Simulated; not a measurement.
# Sr2RuBe4, a composed functional: a self-consistent calculation at fixed positions

Program: an electronic-structure code (development build), plane waves with its own PAW datasets. The cell is a known structure type with other elements put in, at an estimated volume. It was generated, and needn't be a real material.

## Input

Lengths are in Å, energies in eV and positions fractional. Keys for the starting density, mixing and convergence are left out.

```yaml
crystal:
  lattice:
    - [0.0, 3.87461554, 0.0]
    - [3.87461554, 0.0, 0.0]
    - [1.93730777, 1.93730777, -6.35693169]
  atoms:
    - { symbol: Sr, position: [0.3538, 0.3538, 0.2924] }
    - { symbol: Sr, position: [0.6462, 0.6462, 0.7076] }
    - { symbol: Ru, position: [0.0, 0.0, 0.0] }
    - { symbol: Be, position: [0.5, 0.0, 0.0] }
    - { symbol: Be, position: [0.0, 0.5, 0.0] }
    - { symbol: Be, position: [0.163, 0.163, 0.674] }
    - { symbol: Be, position: [0.837, 0.837, 0.326] }
kpoints:
  mp_grid: { grid: [3, 3, 2], shift: [0, 0, 0] }
magnetization:
  spin_polarized: false
scf:
  occupations: { method: fermi_dirac }
hamiltonian:
  pseudopotentials: { kind: paw }
  xc: { preset: r2scan0, exx: 0.384 }
basis:
  ecutwfc: 500
```

## Result

The hybrid ran on the mesh above. Its free energy and density were then corrected to a 5×5×3 mesh, by adding the change that an r2SCAN run showed between the two meshes.

- Free energy: -13363.0283 eV per cell, -1909.0040 eV per atom (its zero depends on the PAW datasets)
- Valence electrons: 44
- k-points at the start of the run: 8
- Spin: not polarised

Electrons near each atom are the smooth valence density's integral over a sphere (radii in Å: Sr 1.40, Ru 1.40, Be 1.31). The spheres may overlap, only waves up to 11 Å⁻¹ are summed, and the values aren't ionic charges.

| Atom | Electrons |
|---|---|
| Sr 1 | 8.41 |
| Sr 2 | 8.41 |
| Ru 3 | 16.32 |
| Be 4 | 3.31 |
| Be 5 | 3.31 |
| Be 6 | 2.17 |
| Be 7 | 2.17 |

Long-wave Fourier components of the smooth valence density, as its integral over the cell times exp(-iG·r), in electrons:

| h k l | d, Å | Re | Im |
|---|---|---|---|
| 0 0 1 | 6.357 | 11.7 | 0.00 |
| 0 1 0 | 3.706 | 5.38 | 0.00 |
| 0 1 1 | 3.706 | 5.38 | 0.00 |
| 1 0 0 | 3.706 | 5.38 | 0.00 |
| 1 0 1 | 3.706 | 5.38 | 0.00 |
| 0 0 2 | 3.179 | 2.35 | 0.00 |
| 0 1 -1 | 2.860 | 16.5 | 0.00 |
| 1 0 -1 | 2.860 | 16.5 | 0.00 |
| 0 1 2 | 2.860 | 16.5 | 0.00 |
| 1 0 2 | 2.860 | 16.5 | 0.00 |
| 1 1 1 | 2.740 | 17.0 | 0.00 |
| 1 -1 0 | 2.740 | 17.0 | 0.00 |
| 1 1 0 | 2.516 | 5.30 | 0.00 |
| 1 1 2 | 2.516 | 5.30 | 0.00 |

This state isn't known to be the ground state.
